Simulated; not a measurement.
# TlPd3, PBE with spin-orbit coupling: a self-consistent calculation at fixed positions

Program: an electronic-structure code (development build), plane waves with its own PAW datasets. The cell matches entry 1522856 of the Crystallography Open Database, at 0.965 times its volume per atom.

## Input

Lengths are in Å, energies in eV and positions fractional. Keys for the starting density, mixing and convergence are left out.

```yaml
crystal:
  lattice:
    - [-2.04875243, 2.04875243, 3.70465436]
    - [2.04875243, -2.04875243, 3.70465436]
    - [2.04875243, 2.04875243, -3.70465436]
  atoms:
    - { symbol: Tl, position: [0.0, 0.0, 0.0] }
    - { symbol: Pd, position: [0.75, 0.25, 0.5], spin: 1, spin_axis: [0.43562, 0.43562, -0.7877] }
    - { symbol: Pd, position: [0.25, 0.75, 0.5], spin: 1, spin_axis: [0.43562, 0.43562, -0.7877] }
    - { symbol: Pd, position: [0.5, 0.5, 0.0], spin: 1, spin_axis: [0.43562, 0.43562, -0.7877] }
kpoints:
  mp_grid: { grid: [5, 5, 6], shift: [0.5, 0.5, 0.0] }
magnetization:
  noncollinear: true
  spin_orbit: true
scf:
  occupations: { method: fermi_dirac }
hamiltonian:
  pseudopotentials: { kind: paw_fr }
  xc: pbe
basis:
  ecutwfc: 420
```

## Result

- Free energy: -32405.3374 eV per cell, -8101.3343 eV per atom (its zero depends on the PAW datasets)
- Energy extrapolated to zero smearing: -32405.3107 eV per cell
- Valence electrons: 67
- k-points at the start of the run: 48
- Spin: spinor wavefunctions, with every site's spin moment under 0.01 μB

Electrons near each atom are the smooth valence density's integral over a sphere (radii in Å: Tl 1.40, Pd 1.40). The spheres may overlap, only waves up to 11 Å⁻¹ are summed, and the values aren't ionic charges.

| Atom | Electrons |
|---|---|
| Tl 1 | 11.56 |
| Pd 2 | 17.41 |
| Pd 3 | 17.41 |
| Pd 4 | 17.41 |

Long-wave Fourier components of the smooth valence density, as its integral over the cell times exp(-iG·r), in electrons:

| h k l | d, Å | Re | Im |
|---|---|---|---|
| 1 1 -1 | 3.705 | -5.05 | 0.00 |
| 0 1 0 | 3.586 | -5.02 | 0.00 |
| 0 1 -1 | 3.586 | -5.02 | 0.00 |
| 1 0 0 | 3.586 | -5.02 | 0.00 |
| 1 0 -1 | 3.586 | -5.02 | 0.00 |
| 0 0 1 | 2.897 | -4.68 | 0.00 |
| 1 -1 0 | 2.897 | -4.69 | 0.00 |
| 0 2 -1 | 2.282 | 31.4 | 0.00 |
| 1 1 0 | 2.282 | 31.4 | 0.00 |
| 1 1 -2 | 2.282 | 31.4 | 0.00 |
| 2 0 -1 | 2.282 | 31.4 | 0.00 |
| 1 2 -2 | 2.115 | -3.84 | 0.00 |
| 1 2 -1 | 2.115 | -3.84 | 0.00 |
| 2 1 -2 | 2.115 | -3.84 | 0.00 |

This state isn't known to be the ground state.
